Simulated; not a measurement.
# As3Ag3Ir3, a composed functional: a self-consistent calculation at fixed positions

Program: an electronic-structure code (development build), plane waves with its own PAW datasets. The cell is a known structure type with other elements put in, at an estimated volume. It was generated, and needn't be a real material.

## Input

Lengths are in Å, energies in eV and positions fractional. Keys for the starting density, mixing and convergence are left out.

```yaml
crystal:
  lattice:
    - [6.769881, 0.0, 0.0]
    - [-3.384941, 5.86289, 0.0]
    - [0.0, 0.0, 4.010998]
  atoms:
    - { symbol: As, position: [0.3333, 0.6667, 0.0] }
    - { symbol: As, position: [0.6667, 0.3333, 0.0] }
    - { symbol: Ag, position: [0.2505, 0.0, 0.0] }
    - { symbol: Ag, position: [0.7495, 0.7495, 0.0] }
    - { symbol: Ag, position: [0.0, 0.2505, 0.0] }
    - { symbol: Ir, position: [0.5871, 0.0, 0.5] }
    - { symbol: Ir, position: [0.4129, 0.4129, 0.5] }
    - { symbol: Ir, position: [0.0, 0.5871, 0.5] }
    - { symbol: As, position: [0.0, 0.0, 0.5] }
kpoints:
  mp_grid: { grid: [2, 2, 3], shift: [0, 0, 0] }
magnetization:
  spin_polarized: false
scf:
  occupations: { method: fermi_dirac }
hamiltonian:
  pseudopotentials: { kind: paw }
  xc:
    exchange: pbe
    correlation: pbe
    exx: { coeff: 0.154, omega: 0.189 }
basis:
  ecutwfc: 420
```

## Result

The hybrid ran on the mesh above. Its free energy and density were then corrected to a 3×3×5 mesh, by adding the change that a PBE run showed between the two meshes.

- Free energy: -73151.4580 eV per cell, -8127.9398 eV per atom (its zero depends on the PAW datasets)
- Valence electrons: 153
- k-points at the start of the run: 6
- Spin: not polarised

Electrons near each atom are the smooth valence density's integral over a sphere (radii in Å: As 1.40, Ag 1.40, Ir 1.40). The spheres may overlap, only waves up to 11 Å⁻¹ are summed, and the values aren't ionic charges.

| Atom | Electrons |
|---|---|
| As 1 | 14.01 |
| As 2 | 14.01 |
| Ag 3 | 18.22 |
| Ag 4 | 18.23 |
| Ag 5 | 18.22 |
| Ir 6 | 15.66 |
| Ir 7 | 15.66 |
| Ir 8 | 15.66 |
| As 9 | 14.15 |

Long-wave Fourier components of the smooth valence density, as its integral over the cell times exp(-iG·r), in electrons:

| h k l | d, Å | Re | Im |
|---|---|---|---|
| 0 1 0 | 5.863 | 6.36 | 0.00 |
| 1 0 0 | 5.863 | 6.36 | 0.00 |
| 1 -1 0 | 5.863 | 6.35 | 0.00 |
| 0 0 1 | 4.011 | 18.9 | 0.00 |
| 1 1 0 | 3.385 | 4.57 | -5.94 |
| 2 -1 0 | 3.385 | 4.57 | 5.94 |
| 1 -2 0 | 3.385 | 4.57 | -5.94 |
| 0 1 1 | 3.310 | -0.09 | 0.00 |
| 0 1 -1 | 3.310 | -0.09 | 0.00 |
| 1 0 1 | 3.310 | -0.09 | 0.00 |
| 1 0 -1 | 3.310 | -0.09 | 0.00 |
| 1 -1 1 | 3.310 | -0.10 | 0.00 |
| 1 -1 -1 | 3.310 | -0.10 | 0.00 |
| 0 2 0 | 2.931 | 6.24 | 0.00 |

This state isn't known to be the ground state.
